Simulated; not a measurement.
# Lu2Pb4, a composed functional: a self-consistent calculation at fixed positions

Program: an electronic-structure code (development build), plane waves with its own PAW datasets. The cell is strained, with displaced atoms. It was generated, and needn't be a real material.

## Input

Lengths are in Å, energies in eV and positions fractional. Keys for the starting density, mixing and convergence are left out.

```yaml
crystal:
  lattice:
    - [-0.006062, 7.280963, 0.067101]
    - [3.618277, -0.003031, -0.026254]
    - [1.854095, 1.759339, -6.464148]
  atoms:
    - { symbol: Lu, position: [0.048405, 0.976959, 0.011455] }
    - { symbol: Lu, position: [0.570755, 0.03414, 0.947895] }
    - { symbol: Pb, position: [0.149081, 0.279521, 0.313219] }
    - { symbol: Pb, position: [0.715849, 0.23292, 0.23758] }
    - { symbol: Pb, position: [0.384256, 0.798077, 0.627485] }
    - { symbol: Pb, position: [0.803892, 0.77107, 0.680844] }
kpoints:
  mp_grid: { grid: [3, 5, 3], shift: [0.0, 0.5, 0.5] }
magnetization:
  spin_polarized: false
scf:
  occupations: { method: methfessel_paxton, width: 0.0435 }
  lower_state_search: "off"
hamiltonian:
  pseudopotentials: { kind: paw }
  xc: { exchange: { slater: 0.3, b88: 0.7 }, correlation: pbe }
basis:
  ecutwfc: 420
```

## Result

- Free energy: -76585.4442 eV per cell, -12764.2407 eV per atom (its zero depends on the PAW datasets)
- Energy extrapolated to zero smearing: -76585.4440 eV per cell
- Valence electrons: 106
- k-points at the start of the run: 23
- Spin: not polarised

Electrons near each atom are the smooth valence density's integral over a sphere (radii in Å: Lu 1.40, Pb 1.40). The spheres may overlap, only waves up to 11 Å⁻¹ are summed, and the values aren't ionic charges.

| Atom | Electrons |
|---|---|
| Lu 1 | 22.91 |
| Lu 2 | 23.07 |
| Pb 3 | 12.09 |
| Pb 4 | 12.20 |
| Pb 5 | 12.04 |
| Pb 6 | 12.21 |

Long-wave Fourier components of the smooth valence density, as its integral over the cell times exp(-iG·r), in electrons:

| h k l | d, Å | Re | Im |
|---|---|---|---|
| 1 0 0 | 7.042 | 0.72 | 8.55 |
| 0 0 1 | 6.466 | 26.9 | 2.11 |
| 1 0 1 | 5.513 | -1.55 | -6.76 |
| 1 0 -1 | 4.254 | 8.00 | 19.8 |
| 2 0 0 | 3.521 | 10.7 | -23.0 |
| 0 1 1 | 3.497 | 5.34 | 0.13 |
| 2 0 1 | 3.487 | 10.3 | -22.1 |
| 0 1 0 | 3.471 | 39.4 | -1.56 |
| 1 0 2 | 3.271 | 1.77 | -12.1 |
| 0 0 2 | 3.233 | 12.9 | -1.43 |
| 1 1 1 | 3.215 | 5.84 | 1.79 |
| 1 -1 0 | 3.208 | -2.84 | 3.88 |
| 1 -1 -1 | 3.056 | -2.67 | -6.23 |
| 1 1 0 | 3.027 | 0.19 | 3.57 |

This state isn't known to be the ground state.
